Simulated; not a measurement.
# Zn2P2Ca, r2SCAN: a self-consistent calculation at fixed positions

Program: an electronic-structure code (development build), plane waves with its own PAW datasets. The cell is a known structure type with other elements put in, at an estimated volume, with no exact symmetry. It was generated, and needn't be a real material.

## Input

Lengths are in Å, energies in eV and positions fractional. Keys for the starting density, mixing and convergence are left out.

```yaml
crystal:
  lattice:
    - [2.04444578, 3.3891136, -0.00411624]
    - [-2.0276468, 3.37941432, -0.08986516]
    - [0.1451661, -0.09185846, 6.9613528]
  atoms:
    - { symbol: Zn, position: [0.344106, 0.309983, 0.627824] }
    - { symbol: Zn, position: [0.655398, 0.600815, 0.397971] }
    - { symbol: P, position: [0.336488, 0.335994, 0.297423] }
    - { symbol: P, position: [0.612487, 0.727534, 0.739533] }
    - { symbol: Ca, position: [0.860106, 0.168277, 0.018621] }
kpoints:
  mp_grid: { grid: [5, 5, 3], shift: [0.5, 0.5, 0.5] }
magnetization:
  spin_polarized: false
scf:
  occupations: { method: fermi_dirac }
  lower_state_search: "off"
hamiltonian:
  pseudopotentials: { kind: paw }
  xc: r2scan
basis:
  ecutwfc: 500
```

## Result

- Free energy: -9994.3408 eV per cell, -1998.8682 eV per atom (its zero depends on the PAW datasets)
- Energy extrapolated to zero smearing: -9994.3408 eV per cell
- Valence electrons: 44
- k-points at the start of the run: 38
- Spin: not polarised

Electrons near each atom are the smooth valence density's integral over a sphere (radii in Å: Zn 1.40, P 1.39, Ca 1.40). The spheres may overlap, only waves up to 11 Å⁻¹ are summed, and the values aren't ionic charges.

| Atom | Electrons |
|---|---|
| Zn 1 | 11.60 |
| Zn 2 | 11.67 |
| P 3 | 4.93 |
| P 4 | 4.77 |
| Ca 5 | 8.45 |

Long-wave Fourier components of the smooth valence density, as its integral over the cell times exp(-iG·r), in electrons:

| h k l | d, Å | Re | Im |
|---|---|---|---|
| 0 0 1 | 6.955 | -9.48 | 0.53 |
| 1 0 0 | 3.496 | -9.35 | 4.33 |
| 0 1 0 | 3.479 | -9.18 | -8.21 |
| 0 0 2 | 3.477 | 3.79 | -0.76 |
| 1 1 0 | 3.383 | -1.71 | -2.54 |
| 0 1 -1 | 3.175 | 6.52 | -5.49 |
| 1 0 1 | 3.152 | 18.3 | 2.65 |
| 1 0 -1 | 3.096 | 4.18 | 5.55 |
| 1 1 -1 | 3.075 | 16.5 | 4.64 |
| 0 1 1 | 3.051 | 15.3 | -0.91 |
| 1 1 1 | 3.010 | 2.33 | -3.53 |
| 0 1 -2 | 2.523 | 13.0 | 1.17 |
| 1 0 2 | 2.493 | -7.64 | 4.88 |
| 1 1 -2 | 2.459 | -7.07 | -5.80 |

This state isn't known to be the ground state.
